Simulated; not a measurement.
# N, PBE: a self-consistent calculation at fixed positions

Program: an electronic-structure code (development build), plane waves with its own PAW datasets. The system is an isolated atom, molecule or cluster in a periodic box.

## Input

Lengths are in Å, energies in eV and positions fractional. Keys for the starting density, mixing and convergence are left out.

```yaml
crystal:
  lattice:
    - [8.962284, 0.0, 0.0]
    - [0.0, 9.434652, 0.0]
    - [0.0, 0.0, 9.407131]
  atoms:
    - { symbol: "N", position: [0.5, 0.5, 0.5], spin: 3.0 }
kpoints:
  mp_grid: { grid: [1, 1, 1], shift: [0.0, 0.0, 0.0] }
magnetization:
  spin_polarized: true
scf:
  occupations: { method: fermi_dirac, width: 0.02 }
hamiltonian:
  pseudopotentials: { kind: paw }
  xc: pbe
basis:
  ecutwfc: 420
```

## Result

- Free energy: -378.7297 eV per cell, -378.7297 eV per atom (its zero depends on the PAW datasets)
- Energy extrapolated to zero smearing: -378.7297 eV per cell
- Valence electrons: 5
- k-points at the start of the run: 1
- Spin: collinear
- Total spin moment of the cell: about 3.0 μB

Electrons near each atom are the smooth valence density's integral over a sphere (radii in Å: N 1.02). The spheres may overlap, only waves up to 11 Å⁻¹ are summed, and the values aren't ionic charges. The spin moments are the program's own, from other spheres that don't overlap.

| Atom | Electrons | Spin moment, μB |
|---|---|---|
| N 1 | 4.03 | 3.00 |

Long-wave Fourier components of the smooth valence density, as its integral over the cell times exp(-iG·r), in electrons:

| h k l | d, Å | Re | Im |
|---|---|---|---|
| 0 1 0 | 9.435 | -4.75 | 0.00 |
| 0 0 1 | 9.407 | -4.75 | 0.00 |
| 1 0 0 | 8.962 | -4.73 | 0.00 |
| 0 1 1 | 6.662 | 4.52 | 0.00 |
| 0 1 -1 | 6.662 | 4.52 | 0.00 |
| 1 1 0 | 6.498 | 4.50 | 0.00 |
| 1 -1 0 | 6.498 | 4.50 | 0.00 |
| 1 0 1 | 6.489 | 4.50 | 0.00 |
| 1 0 -1 | 6.489 | 4.50 | 0.00 |
| 1 1 1 | 5.346 | -4.28 | 0.00 |
| 1 1 -1 | 5.346 | -4.28 | 0.00 |
| 1 -1 1 | 5.346 | -4.28 | 0.00 |
| 1 -1 -1 | 5.346 | -4.28 | 0.00 |
| 0 2 0 | 4.717 | 4.11 | 0.00 |

This state isn't known to be the ground state.
